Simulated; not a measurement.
# AgNMn3, r2SCAN: a self-consistent calculation at fixed positions

Program: an electronic-structure code (development build), plane waves with its own PAW datasets. The cell is a slab in vacuum. It was generated, and needn't be a real material.

## Input

Lengths are in Å, energies in eV and positions fractional. Keys for the starting density, mixing and convergence are left out.

```yaml
crystal:
  lattice:
    - [4.06047, 0.0, 0.0]
    - [-0.009225, -3.890479, 0.0]
    - [0.0, 0.0, 15.598662]
  atoms:
    - { symbol: Ag, position: [0.00021, 0.014951, 0.063841] }
    - { symbol: "N", position: [0.466062, 0.495754, 0.201802] }
    - { symbol: Mn, position: [0.449333, 0.008975, 0.195877] }
    - { symbol: Mn, position: [0.997924, 0.522374, 0.199764] }
    - { symbol: Mn, position: [0.494798, 0.515536, 0.061125] }
kpoints:
  mp_grid: { grid: [5, 5, 1], shift: [0.0, 0.0, 0.0] }
magnetization:
  spin_polarized: false
scf:
  occupations: { method: methfessel_paxton, width: 0.0359 }
  lower_state_search: "off"
hamiltonian:
  pseudopotentials: { kind: paw }
  xc: r2scan
basis:
  ecutwfc: 500
```

## Result

- Free energy: -19692.2340 eV per cell, -3938.4468 eV per atom (its zero depends on the PAW datasets)
- Energy extrapolated to zero smearing: -19692.2340 eV per cell
- Valence electrons: 69
- k-points at the start of the run: 13
- Spin: not polarised

Electrons near each atom are the smooth valence density's integral over a sphere (radii in Å: Ag 1.40, N 1.02, Mn 1.40). The spheres may overlap, only waves up to 11 Å⁻¹ are summed, and the values aren't ionic charges.

| Atom | Electrons |
|---|---|
| Ag 1 | 18.06 |
| N 2 | 4.92 |
| Mn 3 | 14.67 |
| Mn 4 | 14.48 |
| Mn 5 | 14.04 |

Long-wave Fourier components of the smooth valence density, as its integral over the cell times exp(-iG·r), in electrons:

| h k l | d, Å | Re | Im |
|---|---|---|---|
| 0 0 1 | 15.599 | 41.8 | -45.5 |
| 0 0 2 | 7.799 | -3.70 | -42.4 |
| 0 0 3 | 5.200 | -14.1 | -10.2 |
| 1 0 0 | 4.061 | -0.20 | -4.91 |
| 1 0 1 | 3.929 | -2.87 | -0.12 |
| 1 0 -1 | 3.929 | 5.88 | -3.51 |
| 0 0 4 | 3.900 | 7.16 | -0.07 |
| 0 1 0 | 3.890 | -0.79 | 0.65 |
| 0 1 1 | 3.775 | 2.52 | 2.43 |
| 0 1 -1 | 3.775 | 1.06 | -2.33 |
| 1 0 2 | 3.602 | 1.02 | 3.05 |
| 1 0 -2 | 3.602 | 6.88 | 3.17 |
| 0 1 2 | 3.481 | 5.24 | -1.37 |
| 0 1 -2 | 3.481 | 4.63 | -0.27 |

This state isn't known to be the ground state.
